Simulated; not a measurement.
# Cd3Se3, a composed functional: a self-consistent calculation at fixed positions

Program: an electronic-structure code (development build), plane waves with its own PAW datasets. The cell is a known structure type with other elements put in, at an estimated volume. It was generated, and needn't be a real material.

## Input

Lengths are in Å, energies in eV and positions fractional. Keys for the starting density, mixing and convergence are left out.

```yaml
crystal:
  lattice:
    - [4.245677, 0.0, 0.0]
    - [-2.122838, 3.676868, 0.0]
    - [0.0, 0.0, 9.73648]
  atoms:
    - { symbol: Cd, position: [0.3333, 0.0, 0.3333] }
    - { symbol: Cd, position: [0.0, 0.3333, 0.66663] }
    - { symbol: Cd, position: [0.6667, 0.6667, 0.99997] }
    - { symbol: Se, position: [0.21, 0.0, 0.8333] }
    - { symbol: Se, position: [0.0, 0.21, 0.16663] }
    - { symbol: Se, position: [0.79, 0.79, 0.49997] }
kpoints:
  mp_grid: { grid: [5, 5, 2], shift: [0.0, 0.0, 0.5] }
magnetization:
  spin_polarized: false
scf:
  occupations: { method: gaussian, width: 0.0491 }
  lower_state_search: "off"
hamiltonian:
  pseudopotentials: { kind: paw }
  xc: { exchange: { rpbe: 0.81, pbe: 0.19 }, correlation: pbe }
basis:
  ecutwfc: 420
```

## Result

- Free energy: -41207.4998 eV per cell, -6867.9166 eV per atom (its zero depends on the PAW datasets)
- Energy extrapolated to zero smearing: -41207.4998 eV per cell
- Valence electrons: 108
- k-points at the start of the run: 7
- Spin: not polarised

Electrons near each atom are the smooth valence density's integral over a sphere (radii in Å: Cd 1.40, Se 1.40). The spheres may overlap, only waves up to 11 Å⁻¹ are summed, and the values aren't ionic charges.

| Atom | Electrons |
|---|---|
| Cd 1 | 18.64 |
| Cd 2 | 18.64 |
| Cd 3 | 18.65 |
| Se 4 | 15.04 |
| Se 5 | 15.04 |
| Se 6 | 15.04 |

Long-wave Fourier components of the smooth valence density, as its integral over the cell times exp(-iG·r), in electrons:

| h k l | d, Å | Re | Im |
|---|---|---|---|
| 0 1 0 | 3.677 | 18.4 | 0.00 |
| 1 0 0 | 3.677 | 18.4 | 0.00 |
| 1 -1 0 | 3.677 | 18.4 | 0.00 |
| 0 1 1 | 3.440 | -5.48 | -9.50 |
| 0 1 -1 | 3.440 | -7.48 | 13.0 |
| 1 0 1 | 3.440 | -7.48 | 13.0 |
| 1 0 -1 | 3.440 | -5.49 | -9.50 |
| 1 -1 1 | 3.440 | 11.0 | 0.00 |
| 1 -1 -1 | 3.440 | 15.0 | 0.00 |
| 0 0 3 | 3.245 | 7.94 | 0.00 |
| 0 1 2 | 2.934 | -32.9 | 57.0 |
| 0 1 -2 | 2.934 | 4.98 | 8.61 |
| 1 0 2 | 2.934 | 4.97 | 8.62 |
| 1 0 -2 | 2.934 | -32.8 | 57.0 |

This state isn't known to be the ground state.
